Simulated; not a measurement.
# Tl2Ga2Se4, a composed functional: a self-consistent calculation at fixed positions

Program: an electronic-structure code (development build), plane waves with its own PAW datasets. The cell matches entry 7221239 of the Crystallography Open Database, at 0.990 times its volume per atom.

## Input

Lengths are in Å, energies in eV and positions fractional. Keys for the starting density, mixing and convergence are left out.

```yaml
crystal:
  lattice:
    - [0.0, 0.0, 6.394916]
    - [4.012643, -4.012643, 3.197458]
    - [4.012643, 4.012643, -3.197458]
  atoms:
    - { symbol: Tl, position: [0.25, 0.0, 0.0] }
    - { symbol: Tl, position: [0.75, 0.0, 0.0] }
    - { symbol: Ga, position: [0.75, 0.5, 0.5] }
    - { symbol: Ga, position: [0.25, 0.5, 0.5] }
    - { symbol: Se, position: [0.657, 0.5, 0.814] }
    - { symbol: Se, position: [0.157, 0.186, 0.5] }
    - { symbol: Se, position: [0.343, 0.5, 0.186] }
    - { symbol: Se, position: [0.843, 0.814, 0.5] }
kpoints:
  mp_grid: { grid: [4, 3, 3], shift: [0.0, 0.0, 0.0] }
magnetization:
  spin_polarized: false
scf:
  occupations: { method: fermi_dirac, width: 0.0748 }
  lower_state_search: "off"
hamiltonian:
  pseudopotentials: { kind: paw }
  xc: { exchange: b88, correlation: lda }
basis:
  ecutwfc: 420
```

## Result

- Free energy: -52898.8268 eV per cell, -6612.3534 eV per atom (its zero depends on the PAW datasets)
- Energy extrapolated to zero smearing: -52898.8268 eV per cell
- Valence electrons: 116
- k-points at the start of the run: 14
- Spin: not polarised

Electrons near each atom are the smooth valence density's integral over a sphere (radii in Å: Tl 1.40, Ga 1.40, Se 1.40). The spheres may overlap, only waves up to 11 Å⁻¹ are summed, and the values aren't ionic charges.

| Atom | Electrons |
|---|---|
| Tl 1 | 11.14 |
| Tl 2 | 11.14 |
| Ga 3 | 12.26 |
| Ga 4 | 12.26 |
| Se 5 | 15.15 |
| Se 6 | 15.15 |
| Se 7 | 15.15 |
| Se 8 | 15.15 |

Long-wave Fourier components of the smooth valence density, as its integral over the cell times exp(-iG·r), in electrons:

| h k l | d, Å | Re | Im |
|---|---|---|---|
| 0 0 1 | 5.675 | -19.0 | 0.00 |
| 0 1 0 | 5.675 | -19.0 | 0.00 |
| 0 1 1 | 4.013 | 18.4 | 0.00 |
| 0 1 -1 | 4.013 | 18.4 | 0.00 |
| 2 1 -1 | 3.197 | 12.4 | 0.00 |
| 1 0 1 | 3.130 | -34.6 | 0.00 |
| 1 0 -2 | 3.130 | 34.6 | 0.00 |
| 1 1 1 | 3.130 | 34.6 | 0.00 |
| 1 1 -2 | 3.130 | -34.6 | 0.00 |
| 1 2 0 | 3.130 | -34.6 | 0.00 |
| 1 2 -1 | 3.130 | 34.6 | 0.00 |
| 1 -1 0 | 3.130 | 34.6 | 0.00 |
| 1 -1 -1 | 3.130 | -34.6 | 0.00 |
| 0 0 2 | 2.837 | 36.8 | 0.00 |

This state isn't known to be the ground state.
